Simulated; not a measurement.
# Sn4, a composed functional: a self-consistent calculation at fixed positions

Program: an electronic-structure code (development build), plane waves with its own PAW datasets. The cell is a known structure type with other elements put in, then strained and with its atoms displaced. It was generated, and needn't be a real material.

## Input

Lengths are in Å, energies in eV and positions fractional. Keys for the starting density, mixing and convergence are left out.

```yaml
crystal:
  lattice:
    - [1.747034, 2.904015, -0.009945]
    - [-1.69004, 2.87111, 0.084953]
    - [-0.307311, 0.140239, 10.907525]
  atoms:
    - { symbol: Sn, position: [0.016214, 0.993991, 0.994758] }
    - { symbol: Sn, position: [0.021181, 0.984193, 0.494213] }
    - { symbol: Sn, position: [0.341283, 0.34048, 0.754142] }
    - { symbol: Sn, position: [0.641319, 0.678076, 0.250606] }
kpoints:
  mp_grid: { grid: [4, 4, 1], shift: [0, 0, 0] }
magnetization:
  spin_polarized: false
scf:
  occupations: { method: fermi_dirac }
hamiltonian:
  pseudopotentials: { kind: paw }
  xc:
    exchange: pbe
    correlation: pbe
    exx: { coeff: 0.324, omega: 0.248 }
basis:
  ecutwfc: 420
```

## Result

The hybrid ran on the mesh above. Its free energy and density were then corrected to a 6×6×2 mesh, by adding the change that a PBE run showed between the two meshes.

- Free energy: -24117.4702 eV per cell, -6029.3676 eV per atom (its zero depends on the PAW datasets)
- Valence electrons: 56
- k-points at the start of the run: 10
- Spin: not polarised

Electrons near each atom are the smooth valence density's integral over a sphere (radii in Å: Sn 1.40). The spheres may overlap, only waves up to 11 Å⁻¹ are summed, and the values aren't ionic charges.

| Atom | Electrons |
|---|---|
| Sn 1 | 12.11 |
| Sn 2 | 12.10 |
| Sn 3 | 12.09 |
| Sn 4 | 12.09 |

Long-wave Fourier components of the smooth valence density, as its integral over the cell times exp(-iG·r), in electrons:

| h k l | d, Å | Re | Im |
|---|---|---|---|
| 0 0 1 | 10.892 | 0.30 | -0.05 |
| 0 0 2 | 5.446 | -0.04 | 2.28 |
| 0 0 3 | 3.631 | -0.61 | -0.07 |
| 1 0 0 | 2.977 | 6.55 | -2.41 |
| 0 1 0 | 2.924 | 8.09 | 1.54 |
| 1 0 -1 | 2.898 | -12.7 | -0.63 |
| 1 1 0 | 2.886 | 9.09 | -0.75 |
| 0 1 1 | 2.869 | 13.5 | -1.50 |
| 1 0 1 | 2.847 | 12.4 | 0.70 |
| 1 1 1 | 2.809 | -13.9 | 0.00 |
| 0 1 -1 | 2.782 | -13.2 | 0.14 |
| 1 1 -1 | 2.772 | 13.6 | -0.05 |
| 0 0 4 | 2.723 | 29.4 | 1.16 |
| 1 0 -2 | 2.652 | 22.4 | -1.99 |

This state isn't known to be the ground state.
